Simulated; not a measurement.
# Co2F4, a composed functional: a self-consistent calculation at fixed positions

Program: an electronic-structure code (development build), plane waves with its own PAW datasets. The cell is a known structure type with other elements put in, at an estimated volume. It was generated, and needn't be a real material.

## Input

Lengths are in Å, energies in eV and positions fractional. Keys for the starting density, mixing and convergence are left out.

```yaml
crystal:
  lattice:
    - [4.603428, 0.0, 0.0]
    - [0.0, 4.603428, 0.0]
    - [0.0, 0.0, 3.066734]
  atoms:
    - { symbol: Co, position: [0.0, 0.0, 0.0], spin: 3.0 }
    - { symbol: Co, position: [0.5, 0.5, 0.5], spin: -3.0 }
    - { symbol: F, position: [0.3035, 0.3035, 0.0] }
    - { symbol: F, position: [0.1965, 0.8035, 0.5] }
    - { symbol: F, position: [0.6965, 0.6965, 0.0] }
    - { symbol: F, position: [0.8035, 0.1965, 0.5] }
kpoints:
  mp_grid: { grid: [4, 4, 6], shift: [0, 0, 0] }
magnetization:
  spin_polarized: true
scf:
  occupations: { method: fermi_dirac, width: 0.1354 }
hamiltonian:
  pseudopotentials: { kind: paw }
  xc:
    exchange: pbe
    correlation: pbe
    exx: { coeff: 0.234, omega: 0.17 }
basis:
  ecutwfc: 420
```

## Result

- Free energy: -13484.3936 eV per cell, -2247.3989 eV per atom (its zero depends on the PAW datasets)
- Energy extrapolated to zero smearing: -13484.3936 eV per cell
- Valence electrons: 62
- k-points at the start of the run: 28
- Spin: collinear
- Total spin moment of the cell: about 0.0 μB

Electrons near each atom are the smooth valence density's integral over a sphere (radii in Å: Co 1.39, F 0.96). The spheres may overlap, only waves up to 11 Å⁻¹ are summed, and the values aren't ionic charges. The spin moments are the program's own, from other spheres that don't overlap.

| Atom | Electrons | Spin moment, μB |
|---|---|---|
| Co 1 | 16.70 | 2.61 |
| Co 2 | 16.70 | -2.61 |
| F 3 | 6.80 | -0.03 |
| F 4 | 6.80 | 0.03 |
| F 5 | 6.80 | -0.03 |
| F 6 | 6.80 | 0.03 |

Long-wave Fourier components of the smooth valence density, as its integral over the cell times exp(-iG·r), in electrons:

| h k l | d, Å | Re | Im |
|---|---|---|---|
| 1 1 0 | 3.255 | 28.2 | 0.00 |
| 1 -1 0 | 3.255 | 28.2 | 0.00 |
| 0 1 1 | 2.552 | 16.2 | 0.00 |
| 0 1 -1 | 2.552 | 16.2 | 0.00 |
| 1 0 1 | 2.552 | 16.2 | 0.00 |
| 1 0 -1 | 2.552 | 16.2 | 0.00 |
| 0 2 0 | 2.302 | 7.10 | 0.00 |
| 2 0 0 | 2.302 | 7.10 | 0.00 |
| 1 1 1 | 2.232 | -15.9 | 0.00 |
| 1 1 -1 | 2.232 | -15.9 | 0.00 |
| 1 -1 1 | 2.232 | 15.9 | 0.00 |
| 1 -1 -1 | 2.232 | 15.9 | 0.00 |
| 1 2 0 | 2.059 | 9.75 | 0.00 |
| 1 -2 0 | 2.059 | -9.75 | 0.00 |

This state isn't known to be the ground state.
